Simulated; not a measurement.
# GeCu6Cd, r2SCAN: a self-consistent calculation at fixed positions

Program: an electronic-structure code (development build), plane waves with its own PAW datasets. The cell is a known structure type with other elements put in, then strained and with its atoms displaced. It was generated, and needn't be a real material.

## Input

Lengths are in Å, energies in eV and positions fractional. Keys for the starting density, mixing and convergence are left out.

```yaml
crystal:
  lattice:
    - [-0.012418, 5.019179, 0.03151]
    - [4.992157, -0.012418, 0.037522]
    - [2.453794, 2.473085, -4.596623]
  atoms:
    - { symbol: Ge, position: [0.501292, 0.497266, 0.999375] }
    - { symbol: Cu, position: [0.248926, 0.754303, 0.499091] }
    - { symbol: Cu, position: [0.743812, 0.24759, 0.501098] }
    - { symbol: Cu, position: [0.397723, 0.403777, 0.735901] }
    - { symbol: Cu, position: [0.59982, 0.131953, 0.264201] }
    - { symbol: Cu, position: [0.857484, 0.854574, 0.741657] }
    - { symbol: Cu, position: [0.131237, 0.588299, 0.268049] }
    - { symbol: Cd, position: [0.00825, 0.999367, 0.991002] }
kpoints:
  mp_grid: { grid: [4, 4, 4], shift: [0.5, 0.0, 0.0] }
magnetization:
  spin_polarized: false
scf:
  occupations: { method: fermi_dirac }
  lower_state_search: "off"
hamiltonian:
  pseudopotentials: { kind: paw }
  xc: r2scan
basis:
  ecutwfc: 500
```

## Result

- Free energy: -52347.1618 eV per cell, -6543.3952 eV per atom (its zero depends on the PAW datasets)
- Energy extrapolated to zero smearing: -52347.1213 eV per cell
- Valence electrons: 148
- k-points at the start of the run: 32
- Spin: not polarised

Electrons near each atom are the smooth valence density's integral over a sphere (radii in Å: Ge 1.40, Cu 1.40, Cd 1.40). The spheres may overlap, only waves up to 11 Å⁻¹ are summed, and the values aren't ionic charges.

| Atom | Electrons |
|---|---|
| Ge 1 | 14.26 |
| Cu 2 | 19.40 |
| Cu 3 | 19.41 |
| Cu 4 | 19.53 |
| Cu 5 | 19.48 |
| Cu 6 | 19.48 |
| Cu 7 | 19.44 |
| Cd 8 | 19.19 |

Long-wave Fourier components of the smooth valence density, as its integral over the cell times exp(-iG·r), in electrons:

| h k l | d, Å | Re | Im |
|---|---|---|---|
| 0 0 1 | 4.630 | -11.0 | 1.09 |
| 1 0 0 | 4.436 | -0.85 | -0.20 |
| 0 1 0 | 4.423 | -0.93 | 0.08 |
| 1 0 1 | 4.389 | 0.21 | 0.16 |
| 0 1 1 | 4.366 | -1.70 | 0.37 |
| 1 -1 0 | 3.548 | -4.94 | -0.66 |
| 1 1 1 | 3.530 | -4.76 | 0.53 |
| 1 1 0 | 2.835 | 47.4 | 55.2 |
| 1 -1 1 | 2.819 | 51.9 | 55.9 |
| 1 -1 -1 | 2.814 | 50.5 | -56.6 |
| 1 1 2 | 2.781 | 51.3 | -53.7 |
| 1 0 -1 | 2.645 | 8.77 | -0.05 |
| 0 1 -1 | 2.644 | 9.54 | -0.03 |
| 1 0 2 | 2.614 | 7.72 | 1.23 |

This state isn't known to be the ground state.
